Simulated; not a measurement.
# Mn2Sr2Sn2, r2SCAN: a self-consistent calculation at fixed positions

Program: an electronic-structure code (development build), plane waves with its own PAW datasets. The cell is strained, with displaced atoms. It was generated, and needn't be a real material.

## Input

Lengths are in Å, energies in eV and positions fractional. Keys for the starting density, mixing and convergence are left out.

```yaml
crystal:
  lattice:
    - [4.652301, 0.011415, -0.050429]
    - [0.011415, 4.590112, -0.034187]
    - [-0.08394, -0.056905, 7.617201]
  atoms:
    - { symbol: Mn, position: [0.676231, 0.190252, 0.495697] }
    - { symbol: Mn, position: [0.236417, 0.76091, 0.50823] }
    - { symbol: Sr, position: [0.244063, 0.266377, 0.169006] }
    - { symbol: Sr, position: [0.757637, 0.81972, 0.812631] }
    - { symbol: Sn, position: [0.215833, 0.255368, 0.702475] }
    - { symbol: Sn, position: [0.741395, 0.714571, 0.265554] }
kpoints:
  mp_grid: { grid: [4, 4, 3], shift: [0.5, 0.0, 0.0] }
magnetization:
  spin_polarized: false
scf:
  occupations: { method: fermi_dirac }
  lower_state_search: "off"
hamiltonian:
  pseudopotentials: { kind: paw }
  xc: r2scan
basis:
  ecutwfc: 500
```

## Result

- Free energy: -26993.0237 eV per cell, -4498.8373 eV per atom (its zero depends on the PAW datasets)
- Energy extrapolated to zero smearing: -26992.8610 eV per cell
- Valence electrons: 78
- k-points at the start of the run: 24
- Spin: not polarised

Electrons near each atom are the smooth valence density's integral over a sphere (radii in Å: Mn 1.40, Sr 1.40, Sn 1.40). The spheres may overlap, only waves up to 11 Å⁻¹ are summed, and the values aren't ionic charges.

| Atom | Electrons |
|---|---|
| Mn 1 | 14.17 |
| Mn 2 | 14.16 |
| Sr 3 | 8.05 |
| Sr 4 | 8.08 |
| Sn 5 | 12.41 |
| Sn 6 | 12.32 |

Long-wave Fourier components of the smooth valence density, as its integral over the cell times exp(-iG·r), in electrons:

| h k l | d, Å | Re | Im |
|---|---|---|---|
| 0 0 1 | 7.615 | -25.8 | 0.27 |
| 1 0 0 | 4.651 | -2.30 | -1.05 |
| 0 1 0 | 4.590 | 4.94 | 0.00 |
| 1 0 -1 | 4.009 | -5.42 | -0.39 |
| 0 1 -1 | 3.957 | -12.4 | -4.40 |
| 1 0 1 | 3.932 | 13.4 | 5.36 |
| 0 1 1 | 3.905 | 3.78 | 5.10 |
| 0 0 2 | 3.808 | -1.69 | -5.06 |
| 1 1 0 | 3.275 | -8.51 | 7.02 |
| 1 -1 0 | 3.259 | 5.20 | 0.67 |
| 1 1 -1 | 3.037 | -15.8 | -7.15 |
| 1 -1 -1 | 3.002 | 25.8 | 3.75 |
| 1 -1 1 | 2.991 | 17.1 | 2.30 |
| 1 1 1 | 2.980 | -20.3 | -5.61 |

This state isn't known to be the ground state.
